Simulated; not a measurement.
# SiAg3, a composed functional: a self-consistent calculation at fixed positions

Program: an electronic-structure code (development build), plane waves with its own PAW datasets. The cell is a known structure type with other elements put in, at an estimated volume, with no exact symmetry. It was generated, and needn't be a real material.

## Input

Lengths are in Å, energies in eV and positions fractional. Keys for the starting density, mixing and convergence are left out.

```yaml
crystal:
  lattice:
    - [2.74416471, -0.02238518, -0.00110399]
    - [-0.03592848, 4.56241892, -0.02379361]
    - [-0.00191451, -0.02569514, 4.79047902]
  atoms:
    - { symbol: Si, position: [0.031671, 0.998799, 0.985332] }
    - { symbol: Ag, position: [0.480409, 0.952636, 0.423915] }
    - { symbol: Ag, position: [0.929713, 0.51161, 0.669951] }
    - { symbol: Ag, position: [0.548996, 0.526723, 0.146596] }
kpoints:
  mp_grid: { grid: [7, 4, 4], shift: [0.5, 0.5, 0.0] }
magnetization:
  spin_polarized: false
scf:
  occupations: { method: fermi_dirac }
  lower_state_search: "off"
hamiltonian:
  pseudopotentials: { kind: paw }
  xc: { exchange: rpw86, correlation: lda }
basis:
  ecutwfc: 420
```

## Result

- Free energy: -23727.1970 eV per cell, -5931.7992 eV per atom (its zero depends on the PAW datasets)
- Energy extrapolated to zero smearing: -23727.1791 eV per cell
- Valence electrons: 61
- k-points at the start of the run: 56
- Spin: not polarised

Electrons near each atom are the smooth valence density's integral over a sphere (radii in Å: Si 1.40, Ag 1.40). The spheres may overlap, only waves up to 11 Å⁻¹ are summed, and the values aren't ionic charges.

| Atom | Electrons |
|---|---|
| Si 1 | 3.47 |
| Ag 2 | 18.50 |
| Ag 3 | 18.37 |
| Ag 4 | 18.53 |

Long-wave Fourier components of the smooth valence density, as its integral over the cell times exp(-iG·r), in electrons:

| h k l | d, Å | Re | Im |
|---|---|---|---|
| 0 0 1 | 4.790 | -9.78 | -5.83 |
| 0 1 0 | 4.562 | -13.8 | 8.40 |
| 0 1 -1 | 3.321 | -14.4 | 4.40 |
| 0 1 1 | 3.286 | -8.81 | -9.59 |
| 1 0 0 | 2.744 | -11.5 | 7.00 |
| 0 0 2 | 2.395 | -1.96 | -10.2 |
| 1 0 -1 | 2.382 | 1.01 | -20.0 |
| 1 0 1 | 2.380 | -2.92 | 21.6 |
| 1 -1 0 | 2.368 | -8.48 | -4.79 |
| 1 1 0 | 2.335 | -9.32 | -12.5 |
| 0 2 0 | 2.281 | 27.5 | 0.83 |
| 0 1 -2 | 2.130 | 12.5 | -22.7 |
| 1 -1 1 | 2.127 | 21.0 | -9.97 |
| 1 -1 -1 | 2.119 | 13.6 | 9.84 |

This state isn't known to be the ground state.
